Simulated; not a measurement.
# Pb3, r2SCAN: a self-consistent calculation at fixed positions

Program: an electronic-structure code (development build), plane waves with its own PAW datasets. The cell is a crystal's, with a point defect. It was generated, and needn't be a real material.

## Input

Lengths are in Å, energies in eV and positions fractional. Keys for the starting density, mixing and convergence are left out.

```yaml
crystal:
  lattice:
    - [4.718429, 0.077573, -0.163274]
    - [0.077573, 4.943517, 0.094289]
    - [-0.163274, 0.094289, 4.847351]
  atoms:
    - { symbol: Pb, position: [0.997276, 0.549348, 0.482464] }
    - { symbol: Pb, position: [0.51085, 0.039358, 0.490341] }
    - { symbol: Pb, position: [0.499792, 0.477797, 0.047937] }
kpoints:
  mp_grid: { grid: [4, 4, 4], shift: [0.0, 0.0, 0.0] }
magnetization:
  spin_polarized: false
scf:
  occupations: { method: fermi_dirac }
  lower_state_search: "off"
hamiltonian:
  pseudopotentials: { kind: paw }
  xc: r2scan
basis:
  ecutwfc: 500
```

## Result

- Free energy: -35762.0819 eV per cell, -11920.6940 eV per atom (its zero depends on the PAW datasets)
- Energy extrapolated to zero smearing: -35762.0600 eV per cell
- Valence electrons: 42
- k-points at the start of the run: 36
- Spin: not polarised

Electrons near each atom are the smooth valence density's integral over a sphere (radii in Å: Pb 1.40). The spheres may overlap, only waves up to 11 Å⁻¹ are summed, and the values aren't ionic charges.

| Atom | Electrons |
|---|---|
| Pb 1 | 11.96 |
| Pb 2 | 11.96 |
| Pb 3 | 11.99 |

Long-wave Fourier components of the smooth valence density, as its integral over the cell times exp(-iG·r), in electrons:

| h k l | d, Å | Re | Im |
|---|---|---|---|
| 0 1 0 | 4.939 | -10.5 | -0.84 |
| 0 0 1 | 4.836 | -11.0 | -4.96 |
| 1 0 0 | 4.708 | -10.5 | 0.87 |
| 0 1 1 | 3.527 | -8.55 | 1.29 |
| 1 0 -1 | 3.497 | -8.22 | -2.88 |
| 1 1 0 | 3.467 | -7.80 | 6.31 |
| 0 1 -1 | 3.388 | -7.88 | -4.46 |
| 1 -1 0 | 3.351 | -7.78 | -5.28 |
| 1 0 1 | 3.263 | -7.65 | 1.31 |
| 1 -1 -1 | 2.859 | 21.0 | 3.51 |
| 1 1 -1 | 2.849 | 19.4 | -2.34 |
| 1 1 1 | 2.788 | 20.2 | -4.09 |
| 1 -1 1 | 2.661 | 18.1 | 1.53 |
| 0 2 0 | 2.469 | 15.7 | -4.59 |

This state isn't known to be the ground state.
